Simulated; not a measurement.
# Pt3Yb, PBE: a self-consistent calculation at fixed positions

Program: an electronic-structure code (development build), plane waves with its own PAW datasets. The cell matches entry 1522642 of the Crystallography Open Database, at 0.995 times its volume per atom.

## Input

Lengths are in Å, energies in eV and positions fractional. Keys for the starting density, mixing and convergence are left out.

```yaml
crystal:
  lattice:
    - [4.074153, 0.0, 0.0]
    - [0.0, 4.074153, 0.0]
    - [0.0, 0.0, 4.074153]
  atoms:
    - { symbol: Pt, position: [0.0, 0.5, 0.5] }
    - { symbol: Pt, position: [0.5, 0.0, 0.5] }
    - { symbol: Pt, position: [0.5, 0.5, 0.0] }
    - { symbol: Yb, position: [0.0, 0.0, 0.0] }
kpoints:
  mp_grid: { grid: [5, 5, 5], shift: [0.0, 0.0, 0.0] }
magnetization:
  spin_polarized: false
scf:
  occupations: { method: cold, width: 0.0199 }
  lower_state_search: "off"
hamiltonian:
  pseudopotentials: { kind: paw }
  xc: pbe
basis:
  ecutwfc: 420
```

## Result

- Free energy: -51366.9711 eV per cell, -12841.7428 eV per atom (its zero depends on the PAW datasets)
- Energy extrapolated to zero smearing: -51366.9701 eV per cell
- Valence electrons: 78
- k-points at the start of the run: 10
- Spin: not polarised

Electrons near each atom are the smooth valence density's integral over a sphere (radii in Å: Pt 1.40, Yb 1.40). The spheres may overlap, only waves up to 11 Å⁻¹ are summed, and the values aren't ionic charges.

| Atom | Electrons |
|---|---|
| Pt 1 | 17.00 |
| Pt 2 | 17.00 |
| Pt 3 | 17.00 |
| Yb 4 | 22.33 |

Long-wave Fourier components of the smooth valence density, as its integral over the cell times exp(-iG·r), in electrons:

| h k l | d, Å | Re | Im |
|---|---|---|---|
| 0 0 1 | 4.074 | 5.57 | 0.00 |
| 0 1 0 | 4.074 | 5.57 | 0.00 |
| 1 0 0 | 4.074 | 5.57 | 0.00 |
| 0 1 1 | 2.881 | 5.56 | 0.00 |
| 0 1 -1 | 2.881 | 5.56 | 0.00 |
| 1 0 1 | 2.881 | 5.56 | 0.00 |
| 1 0 -1 | 2.881 | 5.56 | 0.00 |
| 1 1 0 | 2.881 | 5.56 | 0.00 |
| 1 -1 0 | 2.881 | 5.56 | 0.00 |
| 1 1 1 | 2.352 | 38.3 | 0.00 |
| 1 1 -1 | 2.352 | 38.3 | 0.00 |
| 1 -1 1 | 2.352 | 38.3 | 0.00 |
| 1 -1 -1 | 2.352 | 38.3 | 0.00 |
| 0 0 2 | 2.037 | 31.8 | 0.00 |

This state isn't known to be the ground state.
